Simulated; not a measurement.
# KBa, PBE0 with spin-orbit coupling: a self-consistent calculation at fixed positions

Program: an electronic-structure code (development build), plane waves with its own PAW datasets. The cell is a known structure type with other elements put in, at an estimated volume. It was generated, and needn't be a real material.

## Input

Lengths are in Å, energies in eV and positions fractional. Keys for the starting density, mixing and convergence are left out.

```yaml
crystal:
  lattice:
    - [0.0, 3.571544, 3.571544]
    - [3.571544, 0.0, 3.571544]
    - [3.571544, 3.571544, 0.0]
  atoms:
    - { symbol: K, position: [0.0, 0.0, 0.0] }
    - { symbol: Ba, position: [0.5, 0.5, 0.5] }
kpoints:
  mp_grid: { grid: [3, 3, 3], shift: [0, 0, 0] }
magnetization:
  noncollinear: true
  spin_orbit: true
scf:
  occupations: { method: fermi_dirac }
hamiltonian:
  pseudopotentials: { kind: paw_fr }
  xc: pbe0
basis:
  ecutwfc: 420
```

## Result

The hybrid ran on the mesh above. Its free energy and density were then corrected to a 5×5×5 mesh, by adding the change that a PBE run showed between the two meshes.

- Free energy: -7489.1298 eV per cell, -3744.5649 eV per atom (its zero depends on the PAW datasets)
- Valence electrons: 19
- k-points at the start of the run: 4
- Spin: spinor wavefunctions, with every site's spin moment under 0.01 μB

Electrons near each atom are the smooth valence density's integral over a sphere (radii in Å: K 1.40, Ba 1.40). The spheres may overlap, only waves up to 11 Å⁻¹ are summed, and the values aren't ionic charges.

| Atom | Electrons |
|---|---|
| K 1 | 7.90 |
| Ba 2 | 7.36 |

Long-wave Fourier components of the smooth valence density, as its integral over the cell times exp(-iG·r), in electrons:

| h k l | d, Å | Re | Im |
|---|---|---|---|
| 0 0 1 | 4.124 | 0.98 | 0.00 |
| 0 1 0 | 4.124 | 0.98 | 0.00 |
| 1 0 0 | 4.124 | 0.98 | 0.00 |
| 1 1 1 | 4.124 | 0.98 | 0.00 |
| 0 1 1 | 3.571 | 9.97 | 0.00 |
| 1 0 1 | 3.571 | 9.97 | 0.00 |
| 1 1 0 | 3.571 | 9.97 | 0.00 |
| 0 1 -1 | 2.526 | 6.64 | 0.00 |
| 1 0 -1 | 2.526 | 6.64 | 0.00 |
| 1 1 2 | 2.526 | 6.64 | 0.00 |
| 1 -1 0 | 2.526 | 6.64 | 0.00 |
| 1 2 1 | 2.526 | 6.64 | 0.00 |
| 2 1 1 | 2.526 | 6.64 | 0.00 |
| 0 1 2 | 2.154 | 1.98 | 0.00 |

This state isn't known to be the ground state.
